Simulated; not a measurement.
# Li2Os4, PBE: a self-consistent calculation at fixed positions

Program: an electronic-structure code (development build), plane waves with its own PAW datasets. The cell is a known structure type with other elements put in, at an estimated volume. It was generated, and needn't be a real material.

## Input

Lengths are in Å, energies in eV and positions fractional. Keys for the starting density, mixing and convergence are left out.

```yaml
crystal:
  lattice:
    - [0.0, 3.777303, 3.777303]
    - [3.777303, 0.0, 3.777303]
    - [3.777303, 3.777303, 0.0]
  atoms:
    - { symbol: Li, position: [0.0, 0.0, 0.0] }
    - { symbol: Li, position: [0.25, 0.25, 0.25] }
    - { symbol: Os, position: [0.625, 0.625, 0.625] }
    - { symbol: Os, position: [0.125, 0.625, 0.625] }
    - { symbol: Os, position: [0.625, 0.625, 0.125] }
    - { symbol: Os, position: [0.625, 0.125, 0.625] }
kpoints:
  mp_grid: { grid: [4, 4, 4], shift: [0.0, 0.0, 0.0] }
magnetization:
  spin_polarized: false
scf:
  occupations: { method: gaussian, width: 0.0302 }
  lower_state_search: "off"
hamiltonian:
  pseudopotentials: { kind: paw }
  xc: pbe
basis:
  ecutwfc: 420
```

## Result

- Free energy: -45943.5885 eV per cell, -7657.2648 eV per atom (its zero depends on the PAW datasets)
- Energy extrapolated to zero smearing: -45943.5858 eV per cell
- Valence electrons: 70
- k-points at the start of the run: 8
- Spin: not polarised

Electrons near each atom are the smooth valence density's integral over a sphere (radii in Å: Li 1.40, Os 1.40). The spheres may overlap, only waves up to 11 Å⁻¹ are summed, and the values aren't ionic charges.

| Atom | Electrons |
|---|---|
| Li 1 | 2.58 |
| Li 2 | 2.58 |
| Os 3 | 14.76 |
| Os 4 | 14.76 |
| Os 5 | 14.76 |
| Os 6 | 14.76 |

Long-wave Fourier components of the smooth valence density, as its integral over the cell times exp(-iG·r), in electrons:

| h k l | d, Å | Re | Im |
|---|---|---|---|
| 0 0 1 | 4.362 | -14.7 | 14.7 |
| 0 1 0 | 4.362 | -14.7 | 14.7 |
| 1 0 0 | 4.362 | -14.7 | 14.7 |
| 1 1 1 | 4.362 | -14.7 | -14.7 |
| 0 1 -1 | 2.671 | 3.43 | 0.00 |
| 1 0 -1 | 2.671 | 3.43 | 0.00 |
| 1 1 2 | 2.671 | 3.43 | 0.00 |
| 1 2 1 | 2.671 | 3.43 | 0.00 |
| 1 -1 0 | 2.671 | 3.43 | 0.00 |
| 2 1 1 | 2.671 | 3.43 | 0.00 |
| 0 1 2 | 2.278 | 10.5 | 10.5 |
| 0 2 1 | 2.278 | 10.5 | 10.5 |
| 1 0 2 | 2.278 | 10.5 | 10.5 |
| 1 1 -1 | 2.278 | 10.5 | -10.5 |

This state isn't known to be the ground state.
